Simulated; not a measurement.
# NaBa2ReO6, a composed functional: a self-consistent calculation at fixed positions

Program: an electronic-structure code (development build), plane waves with its own PAW datasets. The cell is strained, with displaced atoms. It was generated, and needn't be a real material.

## Input

Lengths are in Å, energies in eV and positions fractional. Keys for the starting density, mixing and convergence are left out.

```yaml
crystal:
  lattice:
    - [0.080799, 4.089407, 4.099308]
    - [4.108566, 0.09824, 4.081867]
    - [4.214047, 4.177446, -0.00724]
  atoms:
    - { symbol: Na, position: [0.517713, 0.475763, 0.49589] }
    - { symbol: Ba, position: [0.233612, 0.25922, 0.245349] }
    - { symbol: Ba, position: [0.736027, 0.751036, 0.775642] }
    - { symbol: Re, position: [0.98094, 0.022967, 0.026214] }
    - { symbol: O, position: [0.778424, 0.265687, 0.232279] }
    - { symbol: O, position: [0.233312, 0.800376, 0.20206] }
    - { symbol: O, position: [0.224196, 0.733156, 0.848123] }
    - { symbol: O, position: [0.809443, 0.205244, 0.782793] }
    - { symbol: O, position: [0.197621, 0.221005, 0.825268] }
    - { symbol: O, position: [0.791009, 0.743659, 0.219217] }
kpoints:
  mp_grid: { grid: [2, 2, 2], shift: [0, 0, 0] }
magnetization:
  spin_polarized: false
scf:
  occupations: { method: fermi_dirac, width: 0.0813 }
hamiltonian:
  pseudopotentials: { kind: paw }
  xc:
    exchange: pbe
    correlation: pbe
    exx: { coeff: 0.246, omega: 0.153 }
basis:
  ecutwfc: 420
```

## Result

The hybrid ran on the mesh above. Its free energy and density were then corrected to a 4×4×4 mesh, by adding the change that a PBE run showed between the two meshes.

- Free energy: -27672.8266 eV per cell, -2767.2827 eV per atom (its zero depends on the PAW datasets)
- Valence electrons: 80
- k-points at the start of the run: 8
- Spin: not polarised

Electrons near each atom are the smooth valence density's integral over a sphere (radii in Å: Na 1.40, Ba 1.40, Re 1.40, O 0.95). The spheres may overlap, only waves up to 11 Å⁻¹ are summed, and the values aren't ionic charges.

| Atom | Electrons |
|---|---|
| Na 1 | 8.76 |
| Ba 2 | 7.41 |
| Ba 3 | 7.37 |
| Re 4 | 16.05 |
| O 5 | 5.83 |
| O 6 | 5.89 |
| O 7 | 5.77 |
| O 8 | 5.90 |
| O 9 | 5.96 |
| O 10 | 5.75 |

Long-wave Fourier components of the smooth valence density, as its integral over the cell times exp(-iG·r), in electrons:

| h k l | d, Å | Re | Im |
|---|---|---|---|
| 0 0 1 | 4.810 | 14.5 | -3.53 |
| 1 1 1 | 4.799 | 5.66 | -2.91 |
| 1 0 0 | 4.675 | 10.9 | 1.87 |
| 0 1 0 | 4.648 | 5.73 | -2.49 |
| 0 1 1 | 4.118 | 17.1 | 1.82 |
| 1 1 0 | 4.094 | 17.8 | -3.73 |
| 1 0 1 | 4.081 | 18.3 | -4.40 |
| 1 1 2 | 2.967 | 13.9 | 0.77 |
| 1 0 -1 | 2.912 | 14.4 | -2.52 |
| 1 2 1 | 2.894 | 11.3 | -1.17 |
| 2 1 1 | 2.894 | 12.9 | -1.06 |
| 0 1 -1 | 2.886 | 12.7 | 1.70 |
| 1 -1 0 | 2.835 | 11.9 | 1.37 |
| 0 1 2 | 2.515 | 0.88 | -2.51 |

This state isn't known to be the ground state.
